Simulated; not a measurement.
# NaBiCs2Cl6, RPBE: a self-consistent calculation at fixed positions

Program: an electronic-structure code (development build), plane waves with its own PAW datasets. The cell is a known structure type with other elements put in, at an estimated volume, with no exact symmetry. It was generated, and needn't be a real material.

## Input

Lengths are in Å, energies in eV and positions fractional. Keys for the starting density, mixing and convergence are left out.

```yaml
crystal:
  lattice:
    - [-0.02840014, 5.43687832, 5.46243183]
    - [5.43488282, -0.00473747, 5.43876916]
    - [5.41862158, 5.39695442, 0.01152376]
  atoms:
    - { symbol: Na, position: [0.979878, 0.013413, 0.991197] }
    - { symbol: Bi, position: [0.486213, 0.51794, 0.498086] }
    - { symbol: Cs, position: [0.223702, 0.25434, 0.267613] }
    - { symbol: Cs, position: [0.757552, 0.744206, 0.749182] }
    - { symbol: Cl, position: [0.733651, 0.240894, 0.26845] }
    - { symbol: Cl, position: [0.266343, 0.745752, 0.243224] }
    - { symbol: Cl, position: [0.262391, 0.741247, 0.742227] }
    - { symbol: Cl, position: [0.723355, 0.261362, 0.741059] }
    - { symbol: Cl, position: [0.235836, 0.261588, 0.760274] }
    - { symbol: Cl, position: [0.750729, 0.720091, 0.301774] }
kpoints:
  mp_grid: { grid: [3, 3, 3], shift: [0.0, 0.5, 0.5] }
magnetization:
  spin_polarized: false
scf:
  occupations: { method: fermi_dirac }
  lower_state_search: "off"
hamiltonian:
  pseudopotentials: { kind: paw }
  xc: rpbe
basis:
  ecutwfc: 420
```

## Result

- Free energy: -31777.3312 eV per cell, -3177.7331 eV per atom (its zero depends on the PAW datasets)
- Energy extrapolated to zero smearing: -31777.3312 eV per cell
- Valence electrons: 84
- k-points at the start of the run: 14
- Spin: not polarised

Electrons near each atom are the smooth valence density's integral over a sphere (radii in Å: Na 1.40, Bi 1.40, Cs 1.40, Cl 1.28). The spheres may overlap, only waves up to 11 Å⁻¹ are summed, and the values aren't ionic charges.

| Atom | Electrons |
|---|---|
| Na 1 | 8.23 |
| Bi 2 | 12.68 |
| Cs 3 | 6.69 |
| Cs 4 | 6.70 |
| Cl 5 | 6.24 |
| Cl 6 | 6.26 |
| Cl 7 | 6.27 |
| Cl 8 | 6.27 |
| Cl 9 | 6.24 |
| Cl 10 | 6.27 |

Long-wave Fourier components of the smooth valence density, as the integral over the cell of the density times exp(-iG·r), in electrons:

| h k l | d, Å | Re | Im |
|---|---|---|---|
| 1 0 0 | 6.311 | -5.11 | 0.01 |
| 0 1 0 | 6.275 | -6.86 | 0.49 |
| 1 1 1 | 6.267 | -5.01 | 0.73 |
| 0 0 1 | 6.250 | -7.73 | 0.68 |
| 1 1 0 | 5.445 | 18.9 | -1.00 |
| 0 1 1 | 5.441 | 18.8 | -2.37 |
| 1 0 1 | 5.419 | 18.6 | -0.42 |
| 1 -1 0 | 3.855 | 16.0 | 3.70 |
| 2 1 1 | 3.853 | 16.3 | 3.03 |
| 1 0 -1 | 3.853 | 16.5 | -0.58 |
| 1 2 1 | 3.844 | 16.3 | -1.17 |
| 0 1 -1 | 3.829 | 16.7 | -2.47 |
| 1 1 2 | 3.824 | 15.8 | -2.95 |
| 2 1 0 | 3.292 | -5.95 | 0.34 |

This state isn't known to be the ground state.
